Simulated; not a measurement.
# Mg4O4H4F4, r2SCAN: a self-consistent calculation at fixed positions

Program: an electronic-structure code (development build), plane waves with its own PAW datasets. The cell is strained, with displaced atoms. It was generated, and needn't be a real material.

## Input

Lengths are in Å, energies in eV and positions fractional. Keys for the starting density, mixing and convergence are left out.

```yaml
crystal:
  lattice:
    - [9.829554, 0.241655, 0.054848]
    - [0.073292, 3.025245, -0.060976]
    - [0.025318, -0.092804, 4.750823]
  atoms:
    - { symbol: Mg, position: [0.135459, 0.762036, 0.512205] }
    - { symbol: Mg, position: [0.365563, 0.236335, 0.01479] }
    - { symbol: Mg, position: [0.629237, 0.762629, 0.987602] }
    - { symbol: Mg, position: [0.865761, 0.255157, 0.490082] }
    - { symbol: O, position: [0.453863, 0.743139, 0.781213] }
    - { symbol: O, position: [0.043989, 0.243892, 0.289826] }
    - { symbol: O, position: [0.952119, 0.749695, 0.71982] }
    - { symbol: O, position: [0.547295, 0.266426, 0.215473] }
    - { symbol: H, position: [0.920569, 0.751673, 0.905497] }
    - { symbol: H, position: [0.573418, 0.26119, 0.418096] }
    - { symbol: H, position: [0.420762, 0.750467, 0.586441] }
    - { symbol: H, position: [0.074347, 0.255034, 0.076442] }
    - { symbol: F, position: [0.2095, 0.26241, 0.74863] }
    - { symbol: F, position: [0.293049, 0.747281, 0.244602] }
    - { symbol: F, position: [0.709691, 0.253648, 0.752436] }
    - { symbol: F, position: [0.796872, 0.749131, 0.255325] }
kpoints:
  mp_grid: { grid: [2, 6, 4], shift: [0.0, 0.0, 0.5] }
magnetization:
  spin_polarized: false
scf:
  occupations: { method: fermi_dirac }
  lower_state_search: "off"
hamiltonian:
  pseudopotentials: { kind: paw }
  xc: r2scan
basis:
  ecutwfc: 500
```

## Result

- Free energy: -13302.0441 eV per cell, -831.3778 eV per atom (its zero depends on the PAW datasets)
- Energy extrapolated to zero smearing: -13302.0441 eV per cell
- Valence electrons: 96
- k-points at the start of the run: 24
- Spin: not polarised

Electrons near each atom are the smooth valence density's integral over a sphere (radii in Å: Mg 1.40, O 0.95, H 0.66, F 0.96). The spheres may overlap, only waves up to 11 Å⁻¹ are summed, and the values aren't ionic charges.

| Atom | Electrons |
|---|---|
| Mg 1 | 9.79 |
| Mg 2 | 9.89 |
| Mg 3 | 9.83 |
| Mg 4 | 9.95 |
| O 5 | 5.95 |
| O 6 | 5.89 |
| O 7 | 5.99 |
| O 8 | 5.94 |
| H 9 | 1.15 |
| H 10 | 0.97 |
| H 11 | 1.00 |
| H 12 | 0.85 |
| F 13 | 6.80 |
| F 14 | 6.81 |
| F 15 | 6.80 |
| F 16 | 6.80 |

Long-wave Fourier components of the smooth valence density, as its integral over the cell times exp(-iG·r), in electrons:

| h k l | d, Å | Re | Im |
|---|---|---|---|
| 1 0 0 | 9.820 | -0.05 | -0.10 |
| 2 0 0 | 4.910 | -5.41 | 0.85 |
| 0 0 1 | 4.748 | -0.13 | 0.18 |
| 1 0 1 | 4.295 | -24.2 | -0.25 |
| 1 0 -1 | 4.254 | -23.9 | -0.34 |
| 2 0 1 | 3.434 | 3.01 | -0.38 |
| 2 0 -1 | 3.392 | -2.22 | 0.25 |
| 3 0 0 | 3.273 | -0.70 | 1.31 |
| 0 1 0 | 3.021 | 0.25 | 0.06 |
| 1 1 0 | 2.928 | 0.44 | -0.53 |
| 1 -1 0 | 2.848 | -0.13 | -0.27 |
| 3 0 1 | 2.711 | 20.4 | 0.54 |
| 3 0 -1 | 2.679 | 19.9 | 0.96 |
| 2 1 0 | 2.631 | 5.58 | 0.15 |

This state isn't known to be the ground state.
